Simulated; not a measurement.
# As, r2SCAN: a self-consistent calculation at fixed positions

Program: an electronic-structure code (development build), plane waves with its own PAW datasets. The system is an isolated atom, molecule or cluster in a periodic box.

## Input

Lengths are in Å, energies in eV and positions fractional. Keys for the starting density, mixing and convergence are left out.

```yaml
crystal:
  lattice:
    - [9.388859, 0.0, 0.0]
    - [0.0, 10.607727, 0.0]
    - [0.0, 0.0, 8.287892]
  atoms:
    - { symbol: As, position: [0.461561, 0.758514, 0.995486] }
kpoints:
  mp_grid: { grid: [1, 1, 1], shift: [0.0, 0.0, 0.0] }
magnetization:
  spin_polarized: false
scf:
  occupations: { method: fermi_dirac, width: 0.0528 }
  lower_state_search: "off"
hamiltonian:
  pseudopotentials: { kind: paw }
  xc: r2scan
basis:
  ecutwfc: 500
```

## Result

- Free energy: -4859.6397 eV per cell, -4859.6397 eV per atom (its zero depends on the PAW datasets)
- Energy extrapolated to zero smearing: -4859.5299 eV per cell
- Valence electrons: 15
- k-points at the start of the run: 1
- Spin: not polarised

Electrons near each atom are the smooth valence density's integral over a sphere (radii in Å: As 1.40). The spheres may overlap, only waves up to 11 Å⁻¹ are summed, and the values aren't ionic charges.

| Atom | Electrons |
|---|---|
| As 1 | 13.44 |

Long-wave Fourier components of the smooth valence density, as its integral over the cell times exp(-iG·r), in electrons:

| h k l | d, Å | Re | Im |
|---|---|---|---|
| 0 1 0 | 10.608 | 0.77 | 14.4 |
| 1 0 0 | 9.389 | -13.8 | -3.40 |
| 0 0 1 | 8.288 | 14.0 | 0.40 |
| 1 1 0 | 7.030 | 2.56 | -13.4 |
| 1 -1 0 | 7.030 | -3.98 | 13.1 |
| 0 1 1 | 6.531 | 0.34 | 13.5 |
| 0 1 -1 | 6.531 | 1.10 | 13.4 |
| 1 0 1 | 6.213 | -12.9 | -3.56 |
| 1 0 -1 | 6.213 | -13.1 | -2.83 |
| 1 1 1 | 5.361 | 2.76 | -12.6 |
| 1 1 -1 | 5.361 | 2.05 | -12.7 |
| 1 -1 1 | 5.361 | -4.09 | 12.2 |
| 1 -1 -1 | 5.361 | -3.39 | 12.4 |
| 0 2 0 | 5.304 | -12.8 | 1.37 |

This state isn't known to be the ground state.
